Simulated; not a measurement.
# Ga2Pt2Mn2, a composed functional: a self-consistent calculation at fixed positions

Program: an electronic-structure code (development build), plane waves with its own PAW datasets. The cell is strained, with displaced atoms. It was generated, and needn't be a real material.

## Input

Lengths are in Å, energies in eV and positions fractional. Keys for the starting density, mixing and convergence are left out.

```yaml
crystal:
  lattice:
    - [4.446168, 0.027199, -0.004038]
    - [-2.199529, 3.835117, -0.002475]
    - [-0.005202, -0.006685, 5.758981]
  atoms:
    - { symbol: Ga, position: [0.360483, 0.712491, 0.724166] }
    - { symbol: Ga, position: [0.733617, 0.390471, 0.259236] }
    - { symbol: Pt, position: [0.257723, 0.568988, 0.233461] }
    - { symbol: Pt, position: [0.685375, 0.28073, 0.719834] }
    - { symbol: Mn, position: [0.989653, 0.963253, 0.973272] }
    - { symbol: Mn, position: [0.925907, 0.996621, 0.44913] }
kpoints:
  mp_grid: { grid: [3, 3, 2], shift: [0, 0, 0] }
magnetization:
  spin_polarized: false
scf:
  occupations: { method: fermi_dirac, width: 0.1444 }
hamiltonian:
  pseudopotentials: { kind: paw }
  xc: { preset: r2scan0, exx: 0.064 }
basis:
  ecutwfc: 500
```

## Result

The hybrid ran on the mesh above. Its free energy and density were then corrected to a 5×5×3 mesh, by adding the change that an r2SCAN run showed between the two meshes.

- Free energy: -40453.5493 eV per cell, -6742.2582 eV per atom (its zero depends on the PAW datasets)
- Valence electrons: 92
- k-points at the start of the run: 10
- Spin: not polarised

Electrons near each atom are the smooth valence density's integral over a sphere (radii in Å: Ga 1.40, Pt 1.40, Mn 1.40). The spheres may overlap, only waves up to 11 Å⁻¹ are summed, and the values aren't ionic charges.

| Atom | Electrons |
|---|---|
| Ga 1 | 12.35 |
| Ga 2 | 12.78 |
| Pt 3 | 17.30 |
| Pt 4 | 17.18 |
| Mn 5 | 14.11 |
| Mn 6 | 14.43 |

Long-wave Fourier components of the smooth valence density, as the integral over the cell of the density times exp(-iG·r), in electrons:

| h k l | d, Å | Re | Im |
|---|---|---|---|
| 0 0 1 | 5.759 | -3.37 | -2.31 |
| 1 0 0 | 3.870 | 9.02 | 7.41 |
| 0 1 0 | 3.849 | -1.35 | -1.01 |
| 1 -1 0 | 3.830 | -5.24 | 7.62 |
| 1 0 -1 | 3.216 | 7.39 | 3.71 |
| 1 0 1 | 3.208 | -0.71 | -16.8 |
| 0 1 -1 | 3.203 | -0.42 | -8.02 |
| 0 1 1 | 3.196 | 0.80 | 15.5 |
| 1 -1 -1 | 3.189 | 0.32 | 2.09 |
| 1 -1 1 | 3.188 | 7.31 | -11.3 |
| 0 0 2 | 2.880 | -19.6 | 1.53 |
| 1 0 -2 | 2.313 | 27.0 | -7.50 |
| 0 1 -2 | 2.308 | 30.8 | -6.01 |
| 1 0 2 | 2.307 | 18.6 | 12.7 |

This state isn't known to be the ground state. Spin polarisation was switched off, and a magnetic state may lie much lower.
